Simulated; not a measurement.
# Pd2Cl4, PBEsol +U with spin-orbit coupling: a self-consistent calculation at fixed positions

Program: an electronic-structure code (development build), plane waves with its own PAW datasets. The cell is a known structure type with other elements put in, at an estimated volume. It was generated, and needn't be a real material.

## Input

Lengths are in Å, energies in eV and positions fractional. Keys for the starting density, mixing and convergence are left out.

```yaml
crystal:
  lattice:
    - [6.188558, 0.0, 0.0]
    - [0.0, 6.188558, 0.0]
    - [0.0, 0.0, 4.06805898]
  atoms:
    - { symbol: Pd, position: [0.0, 0.0, 0.0] }
    - { symbol: Pd, position: [0.5, 0.5, 0.5] }
    - { symbol: Cl, position: [0.304, 0.304, 0.0] }
    - { symbol: Cl, position: [0.696, 0.696, 0.0] }
    - { symbol: Cl, position: [0.804, 0.196, 0.5] }
    - { symbol: Cl, position: [0.196, 0.804, 0.5] }
kpoints:
  mp_grid: { grid: [3, 3, 5], shift: [0.0, 0.0, 0.5] }
magnetization:
  noncollinear: true
  spin_orbit: true
scf:
  occupations: { method: fermi_dirac }
hamiltonian:
  pseudopotentials: { kind: paw_fr }
  xc: pbesol
  hubbard:
    projectors: all-electron-ortho-atomic
    sites: [{ species: Pd, l: d, u: 2.27, j: 0.38 }]
basis:
  ecutwfc: 420
```

## Result

- Free energy: -18060.2155 eV per cell, -3010.0359 eV per atom (its zero depends on the PAW datasets)
- Energy extrapolated to zero smearing: -18060.1390 eV per cell
- Valence electrons: 64
- k-points at the start of the run: 9
- Spin: spinor wavefunctions, with every site's spin moment under 0.01 μB

Electrons near each atom are the smooth valence density's integral over a sphere (radii in Å: Pd 1.40, Cl 1.28). The spheres may overlap, only waves up to 11 Å⁻¹ are summed, and the values aren't ionic charges.

| Atom | Electrons |
|---|---|
| Pd 1 | 16.86 |
| Pd 2 | 16.86 |
| Cl 3 | 6.05 |
| Cl 4 | 6.05 |
| Cl 5 | 6.05 |
| Cl 6 | 6.05 |

Eigenvalues of the Hubbard occupation matrices (spin and orbital together):

- Pd 1 4d: 0.74 0.74 0.77 0.77 0.99 0.99 0.99 0.99 1.00 1.00
- Pd 2 4d: 0.74 0.74 0.77 0.77 0.99 0.99 0.99 0.99 1.00 1.00

Long-wave Fourier components of the smooth valence density, as its integral over the cell times exp(-iG·r), in electrons:

| h k l | d, Å | Re | Im |
|---|---|---|---|
| 1 1 0 | 4.376 | 30.7 | 0.00 |
| 1 -1 0 | 4.376 | 30.7 | 0.00 |
| 0 1 1 | 3.399 | 19.9 | 0.00 |
| 0 1 -1 | 3.399 | 19.9 | 0.00 |
| 1 0 1 | 3.399 | 19.9 | 0.00 |
| 1 0 -1 | 3.399 | 19.9 | 0.00 |
| 0 2 0 | 3.094 | 12.6 | 0.00 |
| 2 0 0 | 3.094 | 12.6 | 0.00 |
| 1 1 1 | 2.979 | -12.1 | 0.00 |
| 1 1 -1 | 2.979 | -12.1 | 0.00 |
| 1 -1 1 | 2.979 | 12.1 | 0.00 |
| 1 -1 -1 | 2.979 | 12.1 | 0.00 |
| 1 2 0 | 2.768 | 7.18 | 0.00 |
| 1 -2 0 | 2.768 | -7.18 | 0.00 |

A later search on this cell and these settings reached a state 44 meV per atom lower, so the state above isn't the ground state.
